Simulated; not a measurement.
# Co4As2, PBE: a self-consistent calculation at fixed positions

Program: an electronic-structure code (development build), plane waves with its own PAW datasets. The cell is a known structure type with other elements put in, at an estimated volume. It was generated, and needn't be a real material.

## Input

Lengths are in Å, energies in eV and positions fractional. Keys for the starting density, mixing and convergence are left out.

```yaml
crystal:
  lattice:
    - [0.0, 3.509519, 3.509519]
    - [3.509519, 0.0, 3.509519]
    - [3.509519, 3.509519, 0.0]
  atoms:
    - { symbol: Co, position: [0.625, 0.625, 0.625] }
    - { symbol: Co, position: [0.125, 0.625, 0.625] }
    - { symbol: Co, position: [0.625, 0.625, 0.125] }
    - { symbol: Co, position: [0.625, 0.125, 0.625] }
    - { symbol: As, position: [0.0, 0.0, 0.0] }
    - { symbol: As, position: [0.25, 0.25, 0.25] }
kpoints:
  mp_grid: { grid: [5, 5, 5], shift: [0.0, 0.0, 0.0] }
magnetization:
  spin_polarized: false
scf:
  occupations: { method: fermi_dirac }
  lower_state_search: "off"
hamiltonian:
  pseudopotentials: { kind: paw }
  xc: pbe
basis:
  ecutwfc: 420
```

## Result

- Free energy: -30213.9466 eV per cell, -5035.6578 eV per atom (its zero depends on the PAW datasets)
- Energy extrapolated to zero smearing: -30213.7350 eV per cell
- Valence electrons: 98
- k-points at the start of the run: 10
- Spin: not polarised

Electrons near each atom are the smooth valence density's integral over a sphere (radii in Å: Co 1.39, As 1.40). The spheres may overlap, only waves up to 11 Å⁻¹ are summed, and the values aren't ionic charges.

| Atom | Electrons |
|---|---|
| Co 1 | 16.68 |
| Co 2 | 16.68 |
| Co 3 | 16.68 |
| Co 4 | 16.68 |
| As 5 | 13.62 |
| As 6 | 13.62 |

Long-wave Fourier components of the smooth valence density, as its integral over the cell times exp(-iG·r), in electrons:

| h k l | d, Å | Re | Im |
|---|---|---|---|
| 0 0 1 | 4.052 | -8.45 | 8.45 |
| 0 1 0 | 4.052 | -8.45 | 8.45 |
| 1 0 0 | 4.052 | -8.45 | 8.45 |
| 1 1 1 | 4.052 | -8.45 | -8.45 |
| 0 1 -1 | 2.482 | 17.4 | 0.00 |
| 1 0 -1 | 2.482 | 17.4 | 0.00 |
| 1 2 1 | 2.482 | 17.4 | 0.00 |
| 1 -1 0 | 2.482 | 17.4 | 0.00 |
| 2 1 1 | 2.482 | 17.4 | 0.00 |
| 1 1 2 | 2.482 | 17.4 | 0.00 |
| 0 1 2 | 2.116 | 21.7 | 21.7 |
| 0 2 1 | 2.116 | 21.7 | 21.7 |
| 1 0 2 | 2.116 | 21.7 | 21.7 |
| 1 2 0 | 2.116 | 21.7 | 21.7 |

This state isn't known to be the ground state.
